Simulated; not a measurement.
# Ca2As2O6, revPBE: a self-consistent calculation at fixed positions

Program: an electronic-structure code (development build), plane waves with its own PAW datasets. The cell is a known structure type with other elements put in, at an estimated volume. It was generated, and needn't be a real material.

## Input

Lengths are in Å, energies in eV and positions fractional. Keys for the starting density, mixing and convergence are left out.

```yaml
crystal:
  lattice:
    - [3.241556, 0.0, 0.0]
    - [1.620778, -5.106454, 0.0]
    - [0.0, 0.0, -7.544291]
  atoms:
    - { symbol: Ca, position: [0.25019, 0.49962, 0.75] }
    - { symbol: Ca, position: [0.74981, 0.50038, 0.25] }
    - { symbol: As, position: [0.0, 0.0, 0.0] }
    - { symbol: As, position: [0.0, 0.0, 0.5] }
    - { symbol: O, position: [0.92541, 0.14918, 0.75] }
    - { symbol: O, position: [0.07459, 0.85082, 0.25] }
    - { symbol: O, position: [0.62692, 0.74616, 0.94936] }
    - { symbol: O, position: [0.37308, 0.25384, 0.44936] }
    - { symbol: O, position: [0.37308, 0.25384, 0.05064] }
    - { symbol: O, position: [0.62692, 0.74616, 0.55064] }
kpoints:
  mp_grid: { grid: [6, 4, 3], shift: [0.5, 0.5, 0.0] }
magnetization:
  spin_polarized: false
scf:
  occupations: { method: fermi_dirac }
  lower_state_search: "off"
hamiltonian:
  pseudopotentials: { kind: paw }
  xc: revpbe
basis:
  ecutwfc: 420
```

## Result

- Free energy: -16774.8835 eV per cell, -1677.4883 eV per atom (its zero depends on the PAW datasets)
- Energy extrapolated to zero smearing: -16774.8357 eV per cell
- Valence electrons: 86
- k-points at the start of the run: 24
- Spin: not polarised

Electrons near each atom are the smooth valence density's integral over a sphere (radii in Å: Ca 1.40, As 1.40, O 0.95). The spheres may overlap, only waves up to 11 Å⁻¹ are summed, and the values aren't ionic charges.

| Atom | Electrons |
|---|---|
| Ca 1 | 8.49 |
| Ca 2 | 8.49 |
| As 3 | 14.18 |
| As 4 | 14.18 |
| O 5 | 5.65 |
| O 6 | 5.65 |
| O 7 | 5.61 |
| O 8 | 5.61 |
| O 9 | 5.61 |
| O 10 | 5.61 |

Long-wave Fourier components of the smooth valence density, as its integral over the cell times exp(-iG·r), in electrons:

| h k l | d, Å | Re | Im |
|---|---|---|---|
| 0 1 0 | 5.106 | 15.5 | 0.00 |
| 0 1 1 | 4.229 | 1.98 | 0.00 |
| 0 1 -1 | 4.229 | -1.98 | 0.00 |
| 0 0 2 | 3.772 | 15.0 | 0.00 |
| 1 0 0 | 3.090 | 15.2 | 0.00 |
| 1 1 0 | 3.090 | 15.2 | 0.00 |
| 0 1 2 | 3.034 | 25.4 | 0.00 |
| 0 1 -2 | 3.034 | 25.4 | 0.00 |
| 1 0 1 | 2.859 | 2.97 | 0.00 |
| 1 0 -1 | 2.859 | -2.97 | 0.00 |
| 1 1 1 | 2.859 | -2.97 | 0.00 |
| 1 1 -1 | 2.859 | 2.97 | 0.00 |
| 0 2 0 | 2.553 | 9.13 | 0.00 |
| 0 2 1 | 2.418 | 7.38 | 0.00 |

This state isn't known to be the ground state.
